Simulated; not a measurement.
# Ca4C8, PBE: a self-consistent calculation at fixed positions

Program: an electronic-structure code (development build), plane waves with its own PAW datasets. The cell is disordered. It was generated, and needn't be a real material.

## Input

Lengths are in Å, energies in eV and positions fractional. Keys for the starting density, mixing and convergence are left out.

```yaml
crystal:
  lattice:
    - [5.986353, -0.416384, -0.726653]
    - [0.567908, 5.680257, 0.845495]
    - [0.3748, -0.075758, 6.030738]
  atoms:
    - { symbol: Ca, position: [0.325317, 0.885569, 0.95238] }
    - { symbol: Ca, position: [0.259101, 0.235924, 0.33953] }
    - { symbol: Ca, position: [0.937456, 0.501877, 0.906736] }
    - { symbol: Ca, position: [0.753196, 0.42588, 0.412062] }
    - { symbol: C, position: [0.955003, 0.055383, 0.090513] }
    - { symbol: C, position: [0.638593, 0.144521, 0.111623] }
    - { symbol: C, position: [0.016011, 0.134283, 0.693398] }
    - { symbol: C, position: [0.508462, 0.459503, 5.1e-05] }
    - { symbol: C, position: [0.320096, 0.421408, 0.721569] }
    - { symbol: C, position: [0.938393, 0.848601, 0.394804] }
    - { symbol: C, position: [0.735203, 0.809275, 0.120606] }
    - { symbol: C, position: [0.668021, 0.059966, 0.728657] }
kpoints:
  mp_grid: { grid: [3, 3, 3], shift: [0.0, 0.0, 0.5] }
magnetization:
  spin_polarized: false
scf:
  occupations: { method: fermi_dirac }
  lower_state_search: "off"
hamiltonian:
  pseudopotentials: { kind: paw }
  xc: pbe
basis:
  ecutwfc: 420
```

## Result

- Free energy: -9250.7821 eV per cell, -770.8985 eV per atom (its zero depends on the PAW datasets)
- Energy extrapolated to zero smearing: -9250.6803 eV per cell
- Valence electrons: 72
- k-points at the start of the run: 14
- Spin: not polarised

Electrons near each atom are the smooth valence density's integral over a sphere (radii in Å: Ca 1.40, C 1.06). The spheres may overlap, only waves up to 11 Å⁻¹ are summed, and the values aren't ionic charges.

| Atom | Electrons |
|---|---|
| Ca 1 | 8.46 |
| Ca 2 | 8.46 |
| Ca 3 | 8.47 |
| Ca 4 | 8.50 |
| C 5 | 3.37 |
| C 6 | 3.35 |
| C 7 | 3.23 |
| C 8 | 3.31 |
| C 9 | 3.18 |
| C 10 | 3.16 |
| C 11 | 3.34 |
| C 12 | 3.09 |

Long-wave Fourier components of the smooth valence density, as its integral over the cell times exp(-iG·r), in electrons:

| h k l | d, Å | Re | Im |
|---|---|---|---|
| 1 0 0 | 6.033 | 4.32 | 3.96 |
| 0 0 1 | 5.973 | 9.82 | -2.68 |
| 0 1 0 | 5.713 | -0.83 | -10.6 |
| 0 1 1 | 4.454 | 0.91 | 7.02 |
| 1 0 -1 | 4.378 | -6.25 | -3.10 |
| 1 1 0 | 4.191 | -3.22 | -5.47 |
| 1 0 1 | 4.123 | 0.50 | -0.56 |
| 1 -1 0 | 4.107 | 0.67 | -6.29 |
| 0 1 -1 | 3.865 | 6.55 | 10.3 |
| 1 -1 -1 | 3.634 | -3.77 | 11.6 |
| 1 1 1 | 3.535 | 0.47 | -0.77 |
| 1 1 -1 | 3.335 | -0.41 | -3.89 |
| 1 -1 1 | 3.180 | -14.3 | -6.60 |
| 2 0 0 | 3.017 | -7.48 | 8.36 |

This state isn't known to be the ground state.
